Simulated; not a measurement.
# Pd3Co3Mg3, ωPBEh: a self-consistent calculation at fixed positions

Program: an electronic-structure code (development build), plane waves with its own PAW datasets. The cell is a known structure type with other elements put in, at an estimated volume. It was generated, and needn't be a real material.

## Input

Lengths are in Å, energies in eV and positions fractional. Keys for the starting density, mixing and convergence are left out.

```yaml
crystal:
  lattice:
    - [6.705133, 0.0, 0.0]
    - [-3.352566, 5.806819, 0.0]
    - [0.0, 0.0, 3.612244]
  atoms:
    - { symbol: Pd, position: [0.3333, 0.6667, 0.5] }
    - { symbol: Pd, position: [0.6667, 0.3333, 0.5] }
    - { symbol: Co, position: [0.41365, 0.0, 0.0] }
    - { symbol: Co, position: [0.58635, 0.58635, 0.0] }
    - { symbol: Co, position: [0.0, 0.41365, 0.0] }
    - { symbol: Pd, position: [0.0, 0.0, 0.0] }
    - { symbol: Mg, position: [0.7574, 0.0, 0.5] }
    - { symbol: Mg, position: [0.2426, 0.2426, 0.5] }
    - { symbol: Mg, position: [0.0, 0.7574, 0.5] }
kpoints:
  mp_grid: { grid: [2, 2, 4], shift: [0, 0, 0] }
magnetization:
  spin_polarized: false
scf:
  occupations: { method: fermi_dirac }
hamiltonian:
  pseudopotentials: { kind: paw }
  xc: wpbeh
basis:
  ecutwfc: 420
```

## Result

The hybrid ran on the mesh above. Its free energy and density were then corrected to a 3×3×5 mesh, by adding the change that a PBE run showed between the two meshes.

- Free energy: -42061.8282 eV per cell, -4673.5365 eV per atom (its zero depends on the PAW datasets)
- Valence electrons: 135
- k-points at the start of the run: 9
- Spin: not polarised

Electrons near each atom are the smooth valence density's integral over a sphere (radii in Å: Pd 1.40, Co 1.39, Mg 1.40). The spheres may overlap, only waves up to 11 Å⁻¹ are summed, and the values aren't ionic charges.

| Atom | Electrons |
|---|---|
| Pd 1 | 17.45 |
| Pd 2 | 17.45 |
| Co 3 | 16.26 |
| Co 4 | 16.26 |
| Co 5 | 16.26 |
| Pd 6 | 17.64 |
| Mg 7 | 9.37 |
| Mg 8 | 9.37 |
| Mg 9 | 9.37 |

Long-wave Fourier components of the smooth valence density, as its integral over the cell times exp(-iG·r), in electrons:

| h k l | d, Å | Re | Im |
|---|---|---|---|
| 1 0 0 | 5.807 | -1.38 | 0.00 |
| 0 1 0 | 5.807 | -1.38 | 0.00 |
| 1 -1 0 | 5.807 | -1.40 | 0.00 |
| 0 0 1 | 3.612 | 4.90 | 0.00 |
| 1 1 0 | 3.353 | 14.7 | -11.3 |
| 2 -1 0 | 3.353 | 14.7 | 11.3 |
| 1 -2 0 | 3.353 | 14.7 | -11.3 |
| 1 0 1 | 3.067 | 6.89 | 0.00 |
| 1 0 -1 | 3.067 | 6.89 | 0.00 |
| 0 1 1 | 3.067 | 6.89 | 0.00 |
| 0 1 -1 | 3.067 | 6.89 | 0.00 |
| 1 -1 1 | 3.067 | 6.91 | 0.00 |
| 1 -1 -1 | 3.067 | 6.91 | 0.00 |
| 2 0 0 | 2.903 | 17.0 | 0.00 |

This state isn't known to be the ground state.
